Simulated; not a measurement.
# Cs2Hg2F6, a composed functional: a self-consistent calculation at fixed positions

Program: an electronic-structure code (development build), plane waves with its own PAW datasets. The cell is a known structure type with other elements put in, at an estimated volume, with no exact symmetry. It was generated, and needn't be a real material.

## Input

Lengths are in Å, energies in eV and positions fractional. Keys for the starting density, mixing and convergence are left out.

```yaml
crystal:
  lattice:
    - [9.18938098, -0.00482142, 0.02350964]
    - [-0.00241071, 4.54934827, 0.00188483]
    - [0.01175432, 0.00188483, 4.52843425]
  atoms:
    - { symbol: Cs, position: [0.993809, 0.00026, 0.965464] }
    - { symbol: Cs, position: [0.49815, 0.014962, 0.973597] }
    - { symbol: Hg, position: [0.245446, 0.478607, 0.492135] }
    - { symbol: Hg, position: [0.744176, 0.51753, 0.492416] }
    - { symbol: F, position: [0.004571, 0.515137, 0.486965] }
    - { symbol: F, position: [0.508293, 0.507431, 0.499407] }
    - { symbol: F, position: [0.253433, 0.030543, 0.518216] }
    - { symbol: F, position: [0.749411, 0.99578, 0.504099] }
    - { symbol: F, position: [0.239496, 0.504416, 0.997076] }
    - { symbol: F, position: [0.752062, 0.512689, 0.98758] }
kpoints:
  mp_grid: { grid: [2, 4, 4], shift: [0.0, 0.5, 0.0] }
magnetization:
  spin_polarized: false
scf:
  occupations: { method: fermi_dirac }
  lower_state_search: "off"
hamiltonian:
  pseudopotentials: { kind: paw }
  xc: { exchange: { slater: 0.12, b88: 0.88 }, correlation: pbe }
basis:
  ecutwfc: 420
```

## Result

- Free energy: -43778.6165 eV per cell, -4377.8617 eV per atom (its zero depends on the PAW datasets)
- Energy extrapolated to zero smearing: -43778.6157 eV per cell
- Valence electrons: 100
- k-points at the start of the run: 16
- Spin: not polarised

Electrons near each atom are the smooth valence density's integral over a sphere (radii in Å: Cs 1.40, Hg 1.40, F 0.96). The spheres may overlap, only waves up to 11 Å⁻¹ are summed, and the values aren't ionic charges.

| Atom | Electrons |
|---|---|
| Cs 1 | 6.70 |
| Cs 2 | 6.70 |
| Hg 3 | 18.52 |
| Hg 4 | 18.48 |
| F 5 | 6.66 |
| F 6 | 6.67 |
| F 7 | 6.69 |
| F 8 | 6.67 |
| F 9 | 6.66 |
| F 10 | 6.67 |

Long-wave Fourier components of the smooth valence density, as the integral over the cell of the density times exp(-iG·r), in electrons:

| h k l | d, Å | Re | Im |
|---|---|---|---|
| 1 0 0 | 9.189 | 0.24 | 0.40 |
| 2 0 0 | 4.595 | -33.8 | -3.00 |
| 0 1 0 | 4.549 | -33.7 | -0.34 |
| 0 0 1 | 4.528 | -33.9 | 1.47 |
| 1 -1 0 | 4.079 | 4.85 | -0.60 |
| 1 1 0 | 4.075 | -5.84 | 0.74 |
| 1 0 1 | 4.070 | 0.86 | -0.32 |
| 1 0 -1 | 4.054 | 0.63 | 0.17 |
| 2 -1 0 | 3.235 | 21.6 | 2.65 |
| 2 0 1 | 3.234 | 21.5 | 2.90 |
| 2 1 0 | 3.231 | 21.8 | 4.88 |
| 2 0 -1 | 3.217 | 21.8 | 1.41 |
| 0 1 1 | 3.211 | 21.6 | 4.01 |
| 0 1 -1 | 3.208 | 21.3 | -2.56 |

This state isn't known to be the ground state.
